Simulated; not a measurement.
# Sr2As2Ag2, r2SCAN: a self-consistent calculation at fixed positions

Program: an electronic-structure code (development build), plane waves with its own PAW datasets. The cell is a known structure type with other elements put in, at an estimated volume. It was generated, and needn't be a real material.

## Input

Lengths are in Å, energies in eV and positions fractional. Keys for the starting density, mixing and convergence are left out.

```yaml
crystal:
  lattice:
    - [2.22986, 3.862231, 0.0]
    - [-2.22986, 3.862231, 0.0]
    - [0.0, 0.0, 8.005969]
  atoms:
    - { symbol: Sr, position: [0.0, 0.0, 0.0] }
    - { symbol: Sr, position: [0.0, 0.0, 0.5] }
    - { symbol: As, position: [0.3333, 0.3334, 0.25] }
    - { symbol: As, position: [0.6666, 0.6667, 0.75] }
    - { symbol: Ag, position: [0.3333, 0.3334, 0.75] }
    - { symbol: Ag, position: [0.6666, 0.6667, 0.25] }
kpoints:
  mp_grid: { grid: [5, 5, 3], shift: [0.0, 0.0, 0.5] }
magnetization:
  spin_polarized: false
scf:
  occupations: { method: fermi_dirac }
  lower_state_search: "off"
hamiltonian:
  pseudopotentials: { kind: paw }
  xc: r2scan
basis:
  ecutwfc: 500
```

## Result

- Free energy: -32052.6293 eV per cell, -5342.1049 eV per atom (its zero depends on the PAW datasets)
- Energy extrapolated to zero smearing: -32052.6262 eV per cell
- Valence electrons: 88
- k-points at the start of the run: 18
- Spin: not polarised

Electrons near each atom are the smooth valence density's integral over a sphere (radii in Å: Sr 1.40, As 1.40, Ag 1.40). The spheres may overlap, only waves up to 11 Å⁻¹ are summed, and the values aren't ionic charges.

| Atom | Electrons |
|---|---|
| Sr 1 | 8.07 |
| Sr 2 | 8.07 |
| As 3 | 14.26 |
| As 4 | 14.26 |
| Ag 5 | 18.25 |
| Ag 6 | 18.25 |

Long-wave Fourier components of the smooth valence density, as its integral over the cell times exp(-iG·r), in electrons:

| h k l | d, Å | Re | Im |
|---|---|---|---|
| 0 0 2 | 4.003 | -41.3 | 0.00 |
| 1 1 0 | 3.862 | -14.5 | 0.00 |
| 0 1 0 | 3.862 | -14.5 | 0.01 |
| 1 0 0 | 3.862 | -14.5 | -0.01 |
| 1 1 1 | 3.479 | -4.85 | 0.00 |
| 1 1 -1 | 3.479 | 4.85 | 0.00 |
| 0 1 1 | 3.479 | 4.85 | 0.00 |
| 0 1 -1 | 3.479 | -4.85 | 0.00 |
| 1 0 1 | 3.479 | 4.85 | 0.00 |
| 1 0 -1 | 3.479 | -4.85 | 0.00 |
| 1 1 2 | 2.779 | 29.9 | 0.00 |
| 1 1 -2 | 2.779 | 29.9 | 0.00 |
| 0 1 2 | 2.779 | 29.9 | -0.01 |
| 0 1 -2 | 2.779 | 29.9 | -0.01 |

This state isn't known to be the ground state.
